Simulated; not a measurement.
# Ni4Ho2Si4, PBE: a self-consistent calculation at fixed positions

Program: an electronic-structure code (development build), plane waves with its own PAW datasets. The cell is disordered. It was generated, and needn't be a real material.

## Input

Lengths are in Å, energies in eV and positions fractional. Keys for the starting density, mixing and convergence are left out.

```yaml
crystal:
  lattice:
    - [5.555996, 0.232171, 1.157215]
    - [-1.309228, 5.819374, 0.082019]
    - [0.692546, -1.296282, 4.759282]
  atoms:
    - { symbol: Ni, position: [0.904062, 0.848633, 0.831969] }
    - { symbol: Ni, position: [0.637596, 0.494802, 0.813955] }
    - { symbol: Ni, position: [0.78855, 0.122843, 0.643873] }
    - { symbol: Ni, position: [0.322313, 0.855659, 0.537056] }
    - { symbol: Ho, position: [0.163043, 0.198863, 0.150411] }
    - { symbol: Ho, position: [0.776436, 0.66595, 0.318951] }
    - { symbol: Si, position: [0.272205, 0.645981, 0.097456] }
    - { symbol: Si, position: [0.581132, 0.047474, 0.16154] }
    - { symbol: Si, position: [0.043236, 0.46049, 0.779518] }
    - { symbol: Si, position: [0.367596, 0.251486, 0.585388] }
kpoints:
  mp_grid: { grid: [4, 3, 4], shift: [0.5, 0.0, 0.0] }
magnetization:
  spin_polarized: false
scf:
  occupations: { method: fermi_dirac }
  lower_state_search: "off"
hamiltonian:
  pseudopotentials: { kind: paw }
  xc: pbe
basis:
  ecutwfc: 420
```

## Result

- Free energy: -48537.2875 eV per cell, -4853.7288 eV per atom (its zero depends on the PAW datasets)
- Energy extrapolated to zero smearing: -48536.6106 eV per cell
- Valence electrons: 130
- k-points at the start of the run: 24
- Spin: not polarised

Electrons near each atom are the smooth valence density's integral over a sphere (radii in Å: Ni 1.38, Ho 1.40, Si 1.40). The spheres may overlap, only waves up to 11 Å⁻¹ are summed, and the values aren't ionic charges.

| Atom | Electrons |
|---|---|
| Ni 1 | 17.94 |
| Ni 2 | 18.10 |
| Ni 3 | 17.73 |
| Ni 4 | 17.82 |
| Ho 5 | 19.22 |
| Ho 6 | 19.19 |
| Si 7 | 3.67 |
| Si 8 | 3.63 |
| Si 9 | 3.88 |
| Si 10 | 3.97 |

Long-wave Fourier components of the smooth valence density, as the integral over the cell of the density times exp(-iG·r), in electrons:

| h k l | d, Å | Re | Im |
|---|---|---|---|
| 0 1 0 | 5.717 | 9.91 | 10.7 |
| 1 0 0 | 5.358 | 9.89 | 21.1 |
| 0 0 1 | 4.591 | -6.77 | 15.5 |
| 1 0 1 | 4.122 | -11.9 | -4.84 |
| 1 -1 0 | 4.105 | 25.9 | -12.4 |
| 0 1 -1 | 4.069 | -9.03 | -16.2 |
| 1 -1 1 | 3.902 | 30.5 | -13.7 |
| 1 1 0 | 3.739 | 2.11 | -15.5 |
| 0 1 1 | 3.232 | -13.7 | -5.48 |
| 1 0 -1 | 3.075 | 30.3 | 2.59 |
| 1 1 1 | 2.972 | -25.6 | 42.7 |
| 0 2 0 | 2.858 | -10.5 | -7.19 |
| 1 1 -1 | 2.831 | 8.79 | -29.0 |
| 1 -2 1 | 2.735 | 25.0 | -9.09 |

This state isn't known to be the ground state. Spin polarisation was switched off, and a magnetic state may lie much lower.
